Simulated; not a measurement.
# La2Pd2P2O6, r2SCAN: a self-consistent calculation at fixed positions

Program: an electronic-structure code (development build), plane waves with its own PAW datasets. The cell is a slab in vacuum. It was generated, and needn't be a real material.

## Input

Lengths are in Å, energies in eV and positions fractional. Keys for the starting density, mixing and convergence are left out.

```yaml
crystal:
  lattice:
    - [6.502731, 0.0, 0.0]
    - [1.743852, 6.718206, 0.0]
    - [0.0, 0.0, 15.035964]
  atoms:
    - { symbol: La, position: [0.17932, 0.951307, 0.165619] }
    - { symbol: La, position: [0.627396, 0.107843, 0.102862] }
    - { symbol: Pd, position: [0.000492, 0.228613, 0.020335] }
    - { symbol: Pd, position: [0.965677, 0.785417, 0.017233] }
    - { symbol: P, position: [0.643267, 0.584022, 0.100705] }
    - { symbol: P, position: [0.15137, 0.468049, 0.169323] }
    - { symbol: O, position: [0.509019, 0.906736, 0.214579] }
    - { symbol: O, position: [0.284449, 0.155852, 0.055593] }
    - { symbol: O, position: [0.878925, 0.83, 0.136129] }
    - { symbol: O, position: [0.913534, 0.230583, 0.134286] }
    - { symbol: O, position: [0.25411, 0.720285, 0.056624] }
    - { symbol: O, position: [0.535801, 0.336405, 0.218175] }
kpoints:
  mp_grid: { grid: [3, 3, 1], shift: [0.5, 0.0, 0.0] }
magnetization:
  spin_polarized: false
scf:
  occupations: { method: fermi_dirac, width: 0.1109 }
  lower_state_search: "off"
hamiltonian:
  pseudopotentials: { kind: paw }
  xc: r2scan
basis:
  ecutwfc: 500
```

## Result

- Free energy: -31418.8156 eV per cell, -2618.2346 eV per atom (its zero depends on the PAW datasets)
- Energy extrapolated to zero smearing: -31418.6173 eV per cell
- Valence electrons: 104
- k-points at the start of the run: 5
- Spin: not polarised

Electrons near each atom are the smooth valence density's integral over a sphere (radii in Å: La 1.40, Pd 1.40, P 1.39, O 0.95). The spheres may overlap, only waves up to 11 Å⁻¹ are summed, and the values aren't ionic charges.

| Atom | Electrons |
|---|---|
| La 1 | 8.51 |
| La 2 | 8.46 |
| Pd 3 | 17.81 |
| Pd 4 | 17.61 |
| P 5 | 3.69 |
| P 6 | 3.66 |
| O 7 | 5.54 |
| O 8 | 5.71 |
| O 9 | 5.71 |
| O 10 | 5.77 |
| O 11 | 5.59 |
| O 12 | 5.37 |

Long-wave Fourier components of the smooth valence density, as its integral over the cell times exp(-iG·r), in electrons:

| h k l | d, Å | Re | Im |
|---|---|---|---|
| 0 0 1 | 15.036 | 76.3 | -51.3 |
| 0 0 2 | 7.518 | 26.2 | -55.7 |
| 0 1 0 | 6.718 | 20.8 | -3.28 |
| 1 0 0 | 6.294 | 25.2 | -0.91 |
| 0 1 1 | 6.134 | 12.4 | -12.9 |
| 0 1 -1 | 6.134 | 17.7 | 9.38 |
| 1 0 1 | 5.806 | 29.3 | 0.53 |
| 1 0 -1 | 5.806 | 30.0 | -1.74 |
| 1 1 0 | 5.306 | 5.83 | 2.05 |
| 0 0 3 | 5.012 | 4.12 | -27.4 |
| 0 1 2 | 5.010 | 1.24 | -12.3 |
| 0 1 -2 | 5.010 | 6.52 | 13.5 |
| 1 1 1 | 5.004 | 5.74 | -1.48 |
| 1 1 -1 | 5.004 | 3.56 | 4.19 |

This state isn't known to be the ground state.
